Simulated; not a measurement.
# O, PBE: a self-consistent calculation at fixed positions

Program: an electronic-structure code (development build), plane waves with its own PAW datasets. The system is an isolated atom, molecule or cluster in a periodic box.

## Input

Lengths are in Å, energies in eV and positions fractional. Keys for the starting density, mixing and convergence are left out.

```yaml
crystal:
  lattice:
    - [6.755227, 0.0, 0.0]
    - [0.0, 8.535433, 0.0]
    - [0.0, 0.0, 6.671941]
  atoms:
    - { symbol: O, position: [0.625489, 0.144654, 0.689938] }
kpoints:
  mp_grid: { grid: [1, 1, 1], shift: [0.0, 0.0, 0.0] }
magnetization:
  spin_polarized: false
scf:
  occupations: { method: fermi_dirac }
  lower_state_search: "off"
hamiltonian:
  pseudopotentials: { kind: paw }
  xc: pbe
basis:
  ecutwfc: 420
```

## Result

- Free energy: -560.3363 eV per cell, -560.3363 eV per atom (its zero depends on the PAW datasets)
- Energy extrapolated to zero smearing: -560.1453 eV per cell
- Valence electrons: 6
- k-points at the start of the run: 1
- Spin: not polarised

Electrons near each atom are the smooth valence density's integral over a sphere (radii in Å: O 0.95). The spheres may overlap, only waves up to 11 Å⁻¹ are summed, and the values aren't ionic charges.

| Atom | Electrons |
|---|---|
| O 1 | 5.00 |

Long-wave Fourier components of the smooth valence density, as its integral over the cell times exp(-iG·r), in electrons:

| h k l | d, Å | Re | Im |
|---|---|---|---|
| 0 1 0 | 8.535 | 3.51 | -4.51 |
| 1 0 0 | 6.755 | -3.91 | 3.94 |
| 0 0 1 | 6.672 | -2.04 | 5.15 |
| 1 1 0 | 5.297 | 0.67 | 5.26 |
| 1 -1 0 | 5.297 | -5.26 | -0.64 |
| 0 1 1 | 5.257 | 2.68 | 4.56 |
| 0 1 -1 | 5.257 | -5.08 | -1.48 |
| 1 0 1 | 4.747 | -2.06 | -4.72 |
| 1 0 -1 | 4.747 | 4.73 | 2.03 |
| 0 2 0 | 4.268 | -1.22 | -4.82 |
| 1 1 1 | 4.149 | -4.77 | -1.22 |
| 1 1 -1 | 4.149 | 4.31 | -2.38 |
| 1 -1 1 | 4.149 | 2.35 | -4.32 |
| 1 -1 -1 | 4.149 | 1.25 | 4.76 |

This state isn't known to be the ground state.
